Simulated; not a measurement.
# BPd3, PBE with spin-orbit coupling: a self-consistent calculation at fixed positions

Program: an electronic-structure code (development build), plane waves with its own PAW datasets. The cell is a crystal's, with a point defect. It was generated, and needn't be a real material.

## Input

Lengths are in Å, energies in eV and positions fractional. Keys for the starting density, mixing and convergence are left out.

```yaml
crystal:
  lattice:
    - [4.25169, -0.017835, -0.043412]
    - [-0.017835, 4.262411, 0.004413]
    - [-0.043412, 0.004413, 4.279269]
  atoms:
    - { symbol: B, position: [0.531255, 0.480324, 0.491663] }
    - { symbol: Pd, position: [0.956089, 0.44636, 0.547975] }
    - { symbol: Pd, position: [0.483274, 0.031589, 0.471006] }
    - { symbol: Pd, position: [0.497488, 0.427697, 0.006339] }
kpoints:
  mp_grid: { grid: [4, 4, 4], shift: [0.5, 0.0, 0.5] }
magnetization:
  noncollinear: true
  spin_orbit: true
scf:
  occupations: { method: fermi_dirac }
hamiltonian:
  pseudopotentials: { kind: paw_fr }
  xc: pbe
basis:
  ecutwfc: 420
```

## Result

- Free energy: -21079.0824 eV per cell, -5269.7706 eV per atom (its zero depends on the PAW datasets)
- Energy extrapolated to zero smearing: -21079.0571 eV per cell
- Valence electrons: 57
- k-points at the start of the run: 32
- Spin: spinor wavefunctions, with every site's spin moment under 0.01 μB

Electrons near each atom are the smooth valence density's integral over a sphere (radii in Å: B 1.15, Pd 1.40). The spheres may overlap, only waves up to 11 Å⁻¹ are summed, and the values aren't ionic charges.

| Atom | Electrons |
|---|---|
| B 1 | 3.52 |
| Pd 2 | 17.40 |
| Pd 3 | 17.38 |
| Pd 4 | 17.29 |

Long-wave Fourier components of the smooth valence density, as its integral over the cell times exp(-iG·r), in electrons:

| h k l | d, Å | Re | Im |
|---|---|---|---|
| 0 0 1 | 4.279 | -15.4 | 0.96 |
| 0 1 0 | 4.262 | -14.3 | -14.1 |
| 1 0 0 | 4.251 | -16.7 | 2.64 |
| 1 0 -1 | 3.047 | -8.49 | -8.38 |
| 0 1 1 | 3.023 | -9.37 | -3.73 |
| 1 -1 0 | 3.022 | -10.9 | -8.32 |
| 0 1 -1 | 3.017 | -10.3 | 5.90 |
| 1 1 0 | 2.997 | -9.30 | -0.41 |
| 1 0 1 | 2.985 | -10.7 | 3.56 |
| 1 -1 -1 | 2.487 | 27.4 | 0.20 |
| 1 1 -1 | 2.470 | 22.8 | 9.88 |
| 1 -1 1 | 2.450 | 25.2 | -3.00 |
| 1 1 1 | 2.440 | 26.5 | 7.79 |
| 0 0 2 | 2.139 | 23.1 | -2.31 |

This state isn't known to be the ground state.
